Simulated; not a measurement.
# Br5AlBi, B3LYP5: a self-consistent calculation at fixed positions

Program: an electronic-structure code (development build), plane waves with its own PAW datasets. The system is an isolated atom, molecule or cluster in a periodic box.

## Input

Lengths are in Å, energies in eV and positions fractional. Keys for the starting density, mixing and convergence are left out.

```yaml
crystal:
  lattice:
    - [16.383226, 0.0, 0.0]
    - [0.0, 14.595681, 0.0]
    - [0.0, 0.0, 16.884802]
  atoms:
    - { symbol: Br, position: [0.453672734, 0.38872298, 0.523333648] }
    - { symbol: Al, position: [0.54902987, 0.489036876, 0.544728711] }
    - { symbol: Br, position: [0.496728038, 0.619954538, 0.505758833] }
    - { symbol: Br, position: [0.584788595, 0.486732662, 0.671478377] }
    - { symbol: Br, position: [0.661420632, 0.460499396, 0.477243592] }
    - { symbol: Bi, position: [0.338579368, 0.493710131, 0.43232358] }
    - { symbol: Br, position: [0.356591901, 0.380045462, 0.328521623] }
kpoints:
  mp_grid: { grid: [1, 1, 1], shift: [0, 0, 0] }
magnetization:
  spin_polarized: true
scf:
  occupations: { method: fermi_dirac, width: 0.079 }
hamiltonian:
  pseudopotentials: { kind: paw }
  xc: b3lyp5
basis:
  ecutwfc: 420
```

## Result

- Free energy: -26898.5094 eV per cell, -3842.6442 eV per atom (its zero depends on the PAW datasets)
- Energy extrapolated to zero smearing: -26898.5094 eV per cell
- Valence electrons: 53
- k-points at the start of the run: 1
- Spin: collinear
- Total spin moment of the cell: about -1.0 μB

Electrons near each atom are the smooth valence density's integral over a sphere (radii in Å: Br 1.40, Al 1.40, Bi 1.40). The spheres may overlap, only waves up to 11 Å⁻¹ are summed, and the values aren't ionic charges. The spin moments are the program's own, from other spheres that don't overlap.

| Atom | Electrons | Spin moment, μB |
|---|---|---|
| Br 1 | 6.19 | 0.00 |
| Al 2 | 2.97 | 0.00 |
| Br 3 | 6.19 | -0.03 |
| Br 4 | 6.17 | 0.00 |
| Br 5 | 6.18 | 0.00 |
| Bi 6 | 12.69 | -0.19 |
| Br 7 | 6.11 | -0.06 |

Long-wave Fourier components of the smooth valence density, as its integral over the cell times exp(-iG·r), in electrons:

| h k l | d, Å | Re | Im |
|---|---|---|---|
| 0 0 1 | 16.885 | -42.7 | -4.76 |
| 1 0 0 | 16.383 | -37.4 | -9.22 |
| 0 1 0 | 14.596 | -45.4 | -7.33 |
| 1 0 1 | 11.758 | 18.7 | 7.36 |
| 1 0 -1 | 11.758 | 41.8 | 6.92 |
| 0 1 1 | 11.042 | 33.2 | 7.71 |
| 0 1 -1 | 11.042 | 40.1 | 0.98 |
| 1 1 0 | 10.898 | 28.1 | 11.4 |
| 1 -1 0 | 10.898 | 34.9 | 3.27 |
| 1 1 1 | 9.156 | -11.8 | -4.71 |
| 1 1 -1 | 9.156 | -35.4 | -11.8 |
| 1 -1 1 | 9.156 | -18.6 | -6.58 |
| 1 -1 -1 | 9.156 | -35.2 | -1.14 |
| 0 0 2 | 8.442 | 22.1 | 8.25 |

This state isn't known to be the ground state.
